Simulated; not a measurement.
# Ni4CeCd, r2SCAN: a self-consistent calculation at fixed positions

Program: an electronic-structure code (development build), plane waves with its own PAW datasets. The cell is disordered. It was generated, and needn't be a real material.

## Input

Lengths are in Å, energies in eV and positions fractional. Keys for the starting density, mixing and convergence are left out.

```yaml
crystal:
  lattice:
    - [4.330209, -0.032924, -0.612577]
    - [-0.233612, 4.371417, 0.236882]
    - [-0.970843, -0.636876, 4.970661]
  atoms:
    - { symbol: Ni, position: [0.358412, 0.119991, 0.495356] }
    - { symbol: Ni, position: [0.988371, 0.205092, 0.023784] }
    - { symbol: Ni, position: [0.503617, 0.169436, 0.079346] }
    - { symbol: Ni, position: [0.329148, 0.653685, 0.24436] }
    - { symbol: Ce, position: [0.619489, 0.661748, 0.809313] }
    - { symbol: Cd, position: [0.936732, 0.452178, 0.437838] }
kpoints:
  mp_grid: { grid: [5, 4, 4], shift: [0.0, 0.5, 0.5] }
magnetization:
  spin_polarized: false
scf:
  occupations: { method: gaussian, width: 0.0296 }
  lower_state_search: standard
hamiltonian:
  pseudopotentials: { kind: paw }
  xc: r2scan
basis:
  ecutwfc: 500
```

## Result

- Free energy: -38236.9578 eV per cell, -6372.8263 eV per atom (its zero depends on the PAW datasets)
- Energy extrapolated to zero smearing: -38236.9561 eV per cell
- Valence electrons: 104
- k-points at the start of the run: 40
- Spin: not polarised

Electrons near each atom are the smooth valence density's integral over a sphere (radii in Å: Ni 1.38, Ce 1.40, Cd 1.40). The spheres may overlap, only waves up to 11 Å⁻¹ are summed, and the values aren't ionic charges.

| Atom | Electrons |
|---|---|
| Ni 1 | 17.83 |
| Ni 2 | 18.07 |
| Ni 3 | 18.14 |
| Ni 4 | 17.93 |
| Ce 5 | 9.58 |
| Cd 6 | 19.22 |

Long-wave Fourier components of the smooth valence density, as its integral over the cell times exp(-iG·r), in electrons:

| h k l | d, Å | Re | Im |
|---|---|---|---|
| 0 0 1 | 4.811 | 1.77 | -25.5 |
| 0 1 0 | 4.357 | -4.97 | -25.2 |
| 1 0 0 | 4.120 | -7.51 | -13.1 |
| 1 0 -1 | 3.810 | 11.0 | 6.07 |
| 0 1 -1 | 3.382 | 13.5 | -15.4 |
| 1 -1 0 | 3.143 | -18.5 | 0.12 |
| 0 1 1 | 3.096 | 8.61 | -2.28 |
| 1 -1 -1 | 2.891 | 2.64 | 0.55 |
| 1 1 0 | 2.864 | -12.2 | -13.5 |
| 1 1 -1 | 2.846 | 15.9 | 13.6 |
| 1 0 1 | 2.718 | -14.2 | 11.1 |
| 1 0 -2 | 2.460 | 16.4 | -8.63 |
| 1 -1 1 | 2.431 | 13.6 | 31.1 |
| 0 0 2 | 2.405 | 24.0 | -3.94 |

This state isn't known to be the ground state.
